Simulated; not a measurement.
# Fe2Cr4O8, PBE +U: a self-consistent calculation at fixed positions

Program: an electronic-structure code (development build), plane waves with its own PAW datasets. The cell is a known structure type with other elements put in, at an estimated volume. It was generated, and needn't be a real material.

## Input

Lengths are in Å, energies in eV and positions fractional. Keys for the starting density, mixing and convergence are left out.

```yaml
crystal:
  lattice:
    - [0.0, 4.09854884, 4.09854884]
    - [4.09854884, 0.0, 4.09854884]
    - [4.09854884, 4.09854884, 0.0]
  atoms:
    - { symbol: Fe, position: [0.125, 0.125, 0.125], spin: 4.0 }
    - { symbol: Fe, position: [0.875, 0.875, 0.875], spin: 4.0 }
    - { symbol: Cr, position: [0.5, 0.5, 0.5], spin: 3.0 }
    - { symbol: Cr, position: [0.0, 0.5, 0.5], spin: -3.0 }
    - { symbol: Cr, position: [0.5, 0.5, 0.0], spin: -3.0 }
    - { symbol: Cr, position: [0.5, 0.0, 0.5], spin: -3.0 }
    - { symbol: O, position: [0.2622, 0.2622, 0.2622], spin: 0.0 }
    - { symbol: O, position: [0.2866, 0.7378, 0.7378], spin: 0.0 }
    - { symbol: O, position: [0.2622, 0.2622, 0.7134], spin: 0.0 }
    - { symbol: O, position: [0.7378, 0.2866, 0.7378], spin: 0.0 }
    - { symbol: O, position: [0.7134, 0.2622, 0.2622], spin: 0.0 }
    - { symbol: O, position: [0.7378, 0.7378, 0.7378], spin: 0.0 }
    - { symbol: O, position: [0.2622, 0.7134, 0.2622], spin: 0.0 }
    - { symbol: O, position: [0.7378, 0.7378, 0.2866], spin: 0.0 }
kpoints:
  mp_grid: { grid: [4, 4, 4], shift: [0.0, 0.0, 0.0] }
magnetization:
  spin_polarized: true
scf:
  occupations: { method: fermi_dirac }
hamiltonian:
  pseudopotentials: { kind: paw }
  xc: pbe
  hubbard:
    projectors: all-electron-ortho-atomic
    sites:
      - { species: Cr, l: d, u: 2.16, j: 0.41 }
      - { species: Fe, l: d, u: 3.63, j: 0.93 }
basis:
  ecutwfc: 420
```

## Result

- Free energy: -27009.6865 eV per cell, -1929.2633 eV per atom (its zero depends on the PAW datasets)
- Energy extrapolated to zero smearing: -27009.6863 eV per cell
- Valence electrons: 136
- k-points at the start of the run: 36 (the crystal's symmetry wasn't imposed)
- Spin: collinear
- Total spin moment of the cell: about 2.0 μB

Electrons near each atom are the smooth valence density's integral over a sphere (radii in Å: Fe 1.40, Cr 1.40, O 0.95). The spheres may overlap, only waves up to 11 Å⁻¹ are summed, and the values aren't ionic charges. The spin moments are the program's own, from other spheres that don't overlap.

| Atom | Electrons | Spin moment, μB |
|---|---|---|
| Fe 1 | 15.92 | 3.15 |
| Fe 2 | 15.92 | 3.15 |
| Cr 3 | 14.46 | 2.33 |
| Cr 4 | 14.46 | -2.30 |
| Cr 5 | 14.46 | -2.30 |
| Cr 6 | 14.46 | -2.30 |
| O 7 | 5.83 | 0.02 |
| O 8 | 5.83 | 0.04 |
| O 9 | 5.83 | 0.03 |
| O 10 | 5.83 | 0.03 |
| O 11 | 5.83 | 0.04 |
| O 12 | 5.83 | 0.02 |
| O 13 | 5.83 | 0.03 |
| O 14 | 5.83 | 0.03 |

Long-wave Fourier components of the smooth valence density, as its integral over the cell times exp(-iG·r), in electrons:

| h k l | d, Å | Re | Im |
|---|---|---|---|
| 0 0 1 | 4.733 | -8.79 | 0.00 |
| 0 1 0 | 4.733 | -8.79 | 0.00 |
| 1 0 0 | 4.733 | -8.79 | 0.00 |
| 1 1 1 | 4.733 | 8.80 | 0.00 |
| 0 1 -1 | 2.898 | 22.9 | 0.00 |
| 1 0 -1 | 2.898 | 23.1 | 0.00 |
| 1 1 2 | 2.898 | -23.1 | 0.00 |
| 1 2 1 | 2.898 | -23.1 | 0.00 |
| 1 -1 0 | 2.898 | 23.1 | 0.00 |
| 2 1 1 | 2.898 | -22.9 | 0.00 |
| 0 1 2 | 2.471 | -29.4 | 0.00 |
| 0 2 1 | 2.471 | -29.4 | 0.00 |
| 1 0 2 | 2.471 | -29.2 | 0.00 |
| 1 1 -1 | 2.471 | 29.2 | 0.00 |

This state isn't known to be the ground state.
